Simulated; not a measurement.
# ReO6Sr2Zn, PBE +U: a self-consistent calculation at fixed positions

Program: an electronic-structure code (development build), plane waves with its own PAW datasets. The cell is strained, with displaced atoms. It was generated, and needn't be a real material.

## Input

Lengths are in Å, energies in eV and positions fractional. Keys for the starting density, mixing and convergence are left out.

```yaml
crystal:
  lattice:
    - [-0.023278, 5.649152, 0.008163]
    - [5.665617, -0.023278, -0.037873]
    - [2.848344, 2.80708, -4.089959]
  atoms:
    - { symbol: Re, position: [0.50043, 0.505845, 0.028126] }
    - { symbol: O, position: [0.258707, 0.248921, 0.485516] }
    - { symbol: O, position: [0.745485, 0.740745, 0.503965] }
    - { symbol: O, position: [0.19611, 0.336273, 0.995897] }
    - { symbol: O, position: [0.346049, 0.807182, 0.94906] }
    - { symbol: O, position: [0.739987, 0.70042, 0.051811] }
    - { symbol: O, position: [0.690655, 0.245167, 0.012134] }
    - { symbol: Sr, position: [0.725397, 0.192631, 0.549424] }
    - { symbol: Sr, position: [0.202601, 0.683935, 0.544011] }
    - { symbol: Zn, position: [0.980523, 0.990939, 0.03455] }
kpoints:
  mp_grid: { grid: [4, 4, 5], shift: [0.5, 0.5, 0.5] }
magnetization:
  spin_polarized: true
scf:
  occupations: { method: gaussian, width: 0.0812 }
hamiltonian:
  pseudopotentials: { kind: paw }
  xc: pbe
  hubbard:
    projectors: atomic
    sites: [{ species: Re, l: d, u_eff: 2.67 }]
    double_counting: amf
basis:
  ecutwfc: 420
```

## Result

- Free energy: -24685.5943 eV per cell, -2468.5594 eV per atom (its zero depends on the PAW datasets)
- Energy extrapolated to zero smearing: -24685.5941 eV per cell
- Valence electrons: 83
- k-points at the start of the run: 40
- Spin: collinear
- Total spin moment of the cell: about 1.0 μB

Electrons near each atom are the smooth valence density's integral over a sphere (radii in Å: Re 1.40, O 0.95, Sr 1.40, Zn 1.40). The spheres may overlap, only waves up to 11 Å⁻¹ are summed, and the values aren't ionic charges. The spin moments are the program's own, from other spheres that don't overlap.

| Atom | Electrons | Spin moment, μB |
|---|---|---|
| Re 1 | 14.73 | 0.36 |
| O 2 | 5.73 | 0.06 |
| O 3 | 5.68 | 0.03 |
| O 4 | 5.68 | 0.03 |
| O 5 | 5.78 | 0.01 |
| O 6 | 5.78 | 0.08 |
| O 7 | 5.75 | 0.02 |
| Sr 8 | 8.15 | 0.00 |
| Sr 9 | 8.09 | 0.00 |
| Zn 10 | 11.52 | 0.00 |

Eigenvalues of the Hubbard occupation matrices (spin up; spin down):

- Re 1 5d: 0.60 0.61 0.65 0.68 0.96; 0.53 0.59 0.59 0.65 0.67

Long-wave Fourier components of the smooth valence density, as its integral over the cell times exp(-iG·r), in electrons:

| h k l | d, Å | Re | Im |
|---|---|---|---|
| 0 1 1 | 4.681 | -3.39 | 1.38 |
| 1 0 0 | 4.649 | -4.19 | 2.36 |
| 1 0 1 | 4.637 | -2.05 | 1.05 |
| 0 1 0 | 4.623 | -4.13 | 0.99 |
| 0 0 1 | 4.075 | 17.3 | -0.87 |
| 1 -1 0 | 4.017 | 16.4 | 4.79 |
| 1 1 1 | 3.984 | 16.8 | -6.66 |
| 1 -1 -1 | 2.877 | 14.8 | 9.99 |
| 1 1 2 | 2.859 | 14.7 | -3.96 |
| 1 -1 1 | 2.844 | 12.4 | -6.43 |
| 1 1 0 | 2.838 | 12.0 | 3.38 |
| 0 2 1 | 2.833 | 17.1 | 6.47 |
| 2 0 1 | 2.825 | 18.8 | -1.06 |
| 0 1 2 | 2.462 | -0.70 | -0.03 |

This state isn't known to be the ground state.
